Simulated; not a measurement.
# NiSbDy, PBE: a self-consistent calculation at fixed positions

Program: an electronic-structure code (development build), plane waves with its own PAW datasets. The cell matches entry 1524279 of the Crystallography Open Database, at 0.999 times its volume per atom.

## Input

Lengths are in Å, energies in eV and positions fractional. Keys for the starting density, mixing and convergence are left out.

```yaml
crystal:
  lattice:
    - [0.0, 3.15271731, 3.15271731]
    - [3.15271731, 0.0, 3.15271731]
    - [3.15271731, 3.15271731, 0.0]
  atoms:
    - { symbol: Ni, position: [0.25, 0.25, 0.25], spin: 2.0 }
    - { symbol: Sb, position: [0.0, 0.0, 0.0], spin: 0.0 }
    - { symbol: Dy, position: [0.5, 0.5, 0.5], spin: -5.0 }
kpoints:
  mp_grid: { grid: [5, 5, 5], shift: [0.0, 0.0, 0.0] }
magnetization:
  spin_polarized: true
scf:
  occupations: { method: fermi_dirac }
hamiltonian:
  pseudopotentials: { kind: paw }
  xc: pbe
basis:
  ecutwfc: 420
```

## Result

- Free energy: -22932.0504 eV per cell, -7644.0168 eV per atom (its zero depends on the PAW datasets)
- Energy extrapolated to zero smearing: -22931.9590 eV per cell
- Valence electrons: 53
- k-points at the start of the run: 63 (the crystal's symmetry wasn't imposed)
- Spin: collinear
- Total spin moment of the cell: about -4.9 μB

Electrons near each atom are the smooth valence density's integral over a sphere (radii in Å: Ni 1.38, Sb 1.40, Dy 1.40). The spheres may overlap, only waves up to 11 Å⁻¹ are summed, and the values aren't ionic charges. The spin moments are the program's own, from other spheres that don't overlap.

| Atom | Electrons | Spin moment, μB |
|---|---|---|
| Ni 1 | 17.81 | -0.05 |
| Sb 2 | 13.30 | 0.01 |
| Dy 3 | 17.96 | -4.77 |

Long-wave Fourier components of the smooth valence density, as its integral over the cell times exp(-iG·r), in electrons:

| h k l | d, Å | Re | Im |
|---|---|---|---|
| 0 0 1 | 3.640 | -3.95 | -14.8 |
| 0 1 0 | 3.640 | -3.95 | -14.8 |
| 1 0 0 | 3.640 | -3.95 | -14.8 |
| 1 1 1 | 3.640 | -3.95 | 14.8 |
| 0 1 1 | 3.153 | 8.29 | 0.00 |
| 1 0 1 | 3.153 | 8.29 | 0.00 |
| 1 1 0 | 3.153 | 8.29 | 0.00 |
| 0 1 -1 | 2.229 | 27.7 | 0.00 |
| 1 0 -1 | 2.229 | 27.7 | 0.00 |
| 1 1 2 | 2.229 | 27.7 | 0.00 |
| 1 2 1 | 2.229 | 27.7 | 0.00 |
| 1 -1 0 | 2.229 | 27.7 | 0.00 |
| 2 1 1 | 2.229 | 27.7 | 0.00 |
| 0 1 2 | 1.901 | -2.57 | 9.95 |

This state isn't known to be the ground state. An open f shell has many self-consistent states, and a run often ends in a higher one.
